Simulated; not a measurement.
# Pt3Er3In3, a composed functional: a self-consistent calculation at fixed positions

Program: an electronic-structure code (development build), plane waves with its own PAW datasets. The cell is strained, with displaced atoms. It was generated, and needn't be a real material.

## Input

Lengths are in Å, energies in eV and positions fractional. Keys for the starting density, mixing and convergence are left out.

```yaml
crystal:
  lattice:
    - [7.514648, -0.039965, -0.033332]
    - [-3.791935, 6.575091, 0.053542]
    - [-0.01669, 0.021321, 3.756728]
  atoms:
    - { symbol: Pt, position: [0.325549, 0.650515, 0.987222] }
    - { symbol: Pt, position: [0.652836, 0.322073, 0.974817] }
    - { symbol: Er, position: [0.606071, 0.009449, 0.504733] }
    - { symbol: Er, position: [0.426541, 0.409089, 0.506186] }
    - { symbol: Er, position: [0.976462, 0.555558, 0.530388] }
    - { symbol: Pt, position: [0.005884, 0.001737, 0.483864] }
    - { symbol: In, position: [0.233, 0.997939, 0.015384] }
    - { symbol: In, position: [0.767901, 0.763135, 0.991933] }
    - { symbol: In, position: [0.990945, 0.242858, 0.981764] }
kpoints:
  mp_grid: { grid: [3, 3, 5], shift: [0.0, 0.5, 0.0] }
magnetization:
  spin_polarized: false
scf:
  occupations: { method: fermi_dirac }
  lower_state_search: "off"
hamiltonian:
  pseudopotentials: { kind: paw }
  xc: { exchange: { slater: 0.62, b88: 0.38 }, correlation: pbe }
basis:
  ecutwfc: 420
```

## Result

- Free energy: -89117.6443 eV per cell, -9901.9605 eV per atom (its zero depends on the PAW datasets)
- Energy extrapolated to zero smearing: -89116.8078 eV per cell
- Valence electrons: 159
- k-points at the start of the run: 23
- Spin: not polarised

Electrons near each atom are the smooth valence density's integral over a sphere (radii in Å: Pt 1.40, Er 1.40, In 1.40). The spheres may overlap, only waves up to 11 Å⁻¹ are summed, and the values aren't ionic charges.

| Atom | Electrons |
|---|---|
| Pt 1 | 16.94 |
| Pt 2 | 17.10 |
| Er 3 | 20.06 |
| Er 4 | 20.09 |
| Er 5 | 20.10 |
| Pt 6 | 17.34 |
| In 7 | 11.74 |
| In 8 | 11.72 |
| In 9 | 11.74 |

Long-wave Fourier components of the smooth valence density, as its integral over the cell times exp(-iG·r), in electrons:

| h k l | d, Å | Re | Im |
|---|---|---|---|
| 0 1 0 | 6.554 | -3.07 | -6.58 |
| 1 -1 0 | 6.549 | -0.73 | -0.73 |
| 1 0 0 | 6.490 | -0.37 | 5.23 |
| 1 -2 0 | 3.795 | 15.0 | 10.8 |
| 1 1 0 | 3.760 | 11.7 | 15.7 |
| 2 -1 0 | 3.757 | 6.74 | -14.9 |
| 0 0 1 | 3.756 | -9.53 | 6.69 |
| 1 -1 -1 | 3.277 | -3.55 | 5.07 |
| 0 2 0 | 3.277 | 26.2 | 0.93 |
| 0 1 1 | 3.275 | -2.01 | -2.70 |
| 2 -2 0 | 3.274 | 19.3 | -7.22 |
| 1 0 -1 | 3.254 | -0.55 | -5.02 |
| 1 0 1 | 3.248 | -5.37 | -4.66 |
| 2 0 0 | 3.245 | 20.5 | 0.47 |

This state isn't known to be the ground state.
